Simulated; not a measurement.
# BiCs2Sb2, PBE: a self-consistent calculation at fixed positions

Program: an electronic-structure code (development build), plane waves with its own PAW datasets. The cell is a known structure type with other elements put in, at an estimated volume. It was generated, and needn't be a real material.

## Input

Lengths are in Å, energies in eV and positions fractional. Keys for the starting density, mixing and convergence are left out.

```yaml
crystal:
  lattice:
    - [-2.518978, 4.032275, 5.19258]
    - [5.037957, 0.0, 0.0]
    - [2.518978, 4.032275, -5.19258]
  atoms:
    - { symbol: Bi, position: [0.0, 0.0, 0.0] }
    - { symbol: Cs, position: [0.72021, 0.22021, 0.27979] }
    - { symbol: Cs, position: [0.27979, 0.77979, 0.72021] }
    - { symbol: Sb, position: [0.7016, 0.5, 0.7016] }
    - { symbol: Sb, position: [0.2984, 0.5, 0.2984] }
kpoints:
  mp_grid: { grid: [3, 4, 3], shift: [0.5, 0.5, 0.5] }
magnetization:
  spin_polarized: false
scf:
  occupations: { method: fermi_dirac, width: 0.071 }
  lower_state_search: "off"
hamiltonian:
  pseudopotentials: { kind: paw }
  xc: pbe
basis:
  ecutwfc: 420
```

## Result

- Free energy: -36707.5698 eV per cell, -7341.5140 eV per atom (its zero depends on the PAW datasets)
- Energy extrapolated to zero smearing: -36707.5311 eV per cell
- Valence electrons: 63
- k-points at the start of the run: 12
- Spin: not polarised

Electrons near each atom are the smooth valence density's integral over a sphere (radii in Å: Bi 1.40, Cs 1.40, Sb 1.40). The spheres may overlap, only waves up to 11 Å⁻¹ are summed, and the values aren't ionic charges.

| Atom | Electrons |
|---|---|
| Bi 1 | 12.70 |
| Cs 2 | 6.71 |
| Cs 3 | 6.71 |
| Sb 4 | 12.97 |
| Sb 5 | 12.97 |

Long-wave Fourier components of the smooth valence density, as its integral over the cell times exp(-iG·r), in electrons:

| h k l | d, Å | Re | Im |
|---|---|---|---|
| 0 0 1 | 6.370 | 2.37 | 0.00 |
| 1 0 0 | 6.370 | 2.37 | 0.00 |
| 1 0 -1 | 5.193 | 25.2 | 0.00 |
| 0 1 0 | 4.533 | -10.2 | 0.00 |
| 1 -1 -1 | 4.533 | -10.2 | 0.00 |
| 0 1 1 | 4.273 | 7.35 | 0.00 |
| 1 -1 0 | 4.273 | 7.35 | 0.00 |
| 1 0 1 | 4.032 | 1.70 | 0.00 |
| 0 1 -1 | 3.299 | 21.0 | 0.00 |
| 1 1 0 | 3.299 | 21.0 | 0.00 |
| 1 -1 -2 | 3.299 | 21.0 | 0.00 |
| 2 -1 -1 | 3.299 | 21.0 | 0.00 |
| 0 0 2 | 3.185 | -13.2 | 0.00 |
| 2 0 0 | 3.185 | -13.2 | 0.00 |

This state isn't known to be the ground state.
